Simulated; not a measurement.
# MgTm, PBE: a self-consistent calculation at fixed positions

Program: an electronic-structure code (development build), plane waves with its own PAW datasets. The cell matches entry 1522292 of the Crystallography Open Database, at 1.082 times its volume per atom.

## Input

Lengths are in Å, energies in eV and positions fractional. Keys for the starting density, mixing and convergence are left out.

```yaml
crystal:
  lattice:
    - [3.805265, 0.0, 0.0]
    - [0.0, 3.805265, 0.0]
    - [0.0, 0.0, 3.805265]
  atoms:
    - { symbol: Mg, position: [0.0, 0.0, 0.0] }
    - { symbol: Tm, position: [0.5, 0.5, 0.5] }
kpoints:
  mp_grid: { grid: [5, 5, 5], shift: [0.5, 0.5, 0.5] }
magnetization:
  spin_polarized: false
scf:
  occupations: { method: fermi_dirac }
  lower_state_search: "off"
hamiltonian:
  pseudopotentials: { kind: paw }
  xc: pbe
basis:
  ecutwfc: 420
```

## Result

- Free energy: -14835.4081 eV per cell, -7417.7040 eV per atom (its zero depends on the PAW datasets)
- Energy extrapolated to zero smearing: -14835.2152 eV per cell
- Valence electrons: 33
- k-points at the start of the run: 10
- Spin: not polarised

Electrons near each atom are the smooth valence density's integral over a sphere (radii in Å: Mg 1.40, Tm 1.40). The spheres may overlap, only waves up to 11 Å⁻¹ are summed, and the values aren't ionic charges.

| Atom | Electrons |
|---|---|
| Mg 1 | 8.97 |
| Tm 2 | 20.86 |

Long-wave Fourier components of the smooth valence density, as its integral over the cell times exp(-iG·r), in electrons:

| h k l | d, Å | Re | Im |
|---|---|---|---|
| 0 0 1 | 3.805 | -9.88 | 0.00 |
| 0 1 0 | 3.805 | -9.88 | 0.00 |
| 1 0 0 | 3.805 | -9.88 | 0.00 |
| 0 1 1 | 2.691 | 21.5 | 0.00 |
| 0 1 -1 | 2.691 | 21.5 | 0.00 |
| 1 0 1 | 2.691 | 21.5 | 0.00 |
| 1 0 -1 | 2.691 | 21.5 | 0.00 |
| 1 1 0 | 2.691 | 21.5 | 0.00 |
| 1 -1 0 | 2.691 | 21.5 | 0.00 |
| 1 1 1 | 2.197 | -6.75 | 0.00 |
| 1 1 -1 | 2.197 | -6.75 | 0.00 |
| 1 -1 1 | 2.197 | -6.75 | 0.00 |
| 1 -1 -1 | 2.197 | -6.75 | 0.00 |
| 0 0 2 | 1.903 | 16.7 | 0.00 |

This state isn't known to be the ground state.
